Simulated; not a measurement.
# SnTbRh, r2SCAN: a self-consistent calculation at fixed positions

Program: an electronic-structure code (development build), plane waves with its own PAW datasets. The cell is a known structure type with other elements put in, then strained and with its atoms displaced. It was generated, and needn't be a real material.

## Input

Lengths are in Å, energies in eV and positions fractional. Keys for the starting density, mixing and convergence are left out.

```yaml
crystal:
  lattice:
    - [0.062931, 3.273851, 3.426571]
    - [3.242162, 0.082719, 3.406784]
    - [3.235718, 3.247619, 0.089163]
  atoms:
    - { symbol: Sn, position: [0.289272, 0.23791, 0.162854] }
    - { symbol: Tb, position: [0.983321, 0.949595, 0.001729] }
    - { symbol: Rh, position: [0.497405, 0.554901, 0.426686] }
kpoints:
  mp_grid: { grid: [5, 5, 5], shift: [0.5, 0.5, 0.0] }
magnetization:
  spin_polarized: false
scf:
  occupations: { method: fermi_dirac }
  lower_state_search: standard
hamiltonian:
  pseudopotentials: { kind: paw }
  xc: r2scan
basis:
  ecutwfc: 500
```

## Result

- Free energy: -22405.2472 eV per cell, -7468.4157 eV per atom (its zero depends on the PAW datasets)
- Energy extrapolated to zero smearing: -22405.1655 eV per cell
- Valence electrons: 50
- k-points at the start of the run: 63
- Spin: not polarised

Electrons near each atom are the smooth valence density's integral over a sphere (radii in Å: Sn 1.40, Tb 1.40, Rh 1.40). The spheres may overlap, only waves up to 11 Å⁻¹ are summed, and the values aren't ionic charges.

| Atom | Electrons |
|---|---|
| Sn 1 | 12.66 |
| Tb 2 | 16.97 |
| Rh 3 | 16.22 |

Long-wave Fourier components of the smooth valence density, as its integral over the cell times exp(-iG·r), in electrons:

| h k l | d, Å | Re | Im |
|---|---|---|---|
| 1 1 1 | 3.858 | -3.79 | 13.0 |
| 1 0 0 | 3.760 | -1.65 | -8.16 |
| 0 1 0 | 3.731 | 1.61 | -1.09 |
| 0 0 1 | 3.724 | 7.19 | -13.9 |
| 1 1 0 | 3.370 | 13.7 | 2.87 |
| 1 0 1 | 3.218 | 13.9 | 3.80 |
| 0 1 1 | 3.207 | 15.8 | -0.12 |
| 2 1 1 | 2.366 | 22.8 | 6.66 |
| 1 2 1 | 2.347 | 20.7 | 7.14 |
| 1 0 -1 | 2.300 | 20.7 | -6.85 |
| 1 1 2 | 2.291 | 18.8 | 13.0 |
| 0 1 -1 | 2.290 | 19.7 | -5.72 |
| 1 -1 0 | 2.252 | 21.7 | -0.96 |
| 2 2 1 | 2.048 | -0.33 | 2.01 |

This state isn't known to be the ground state.
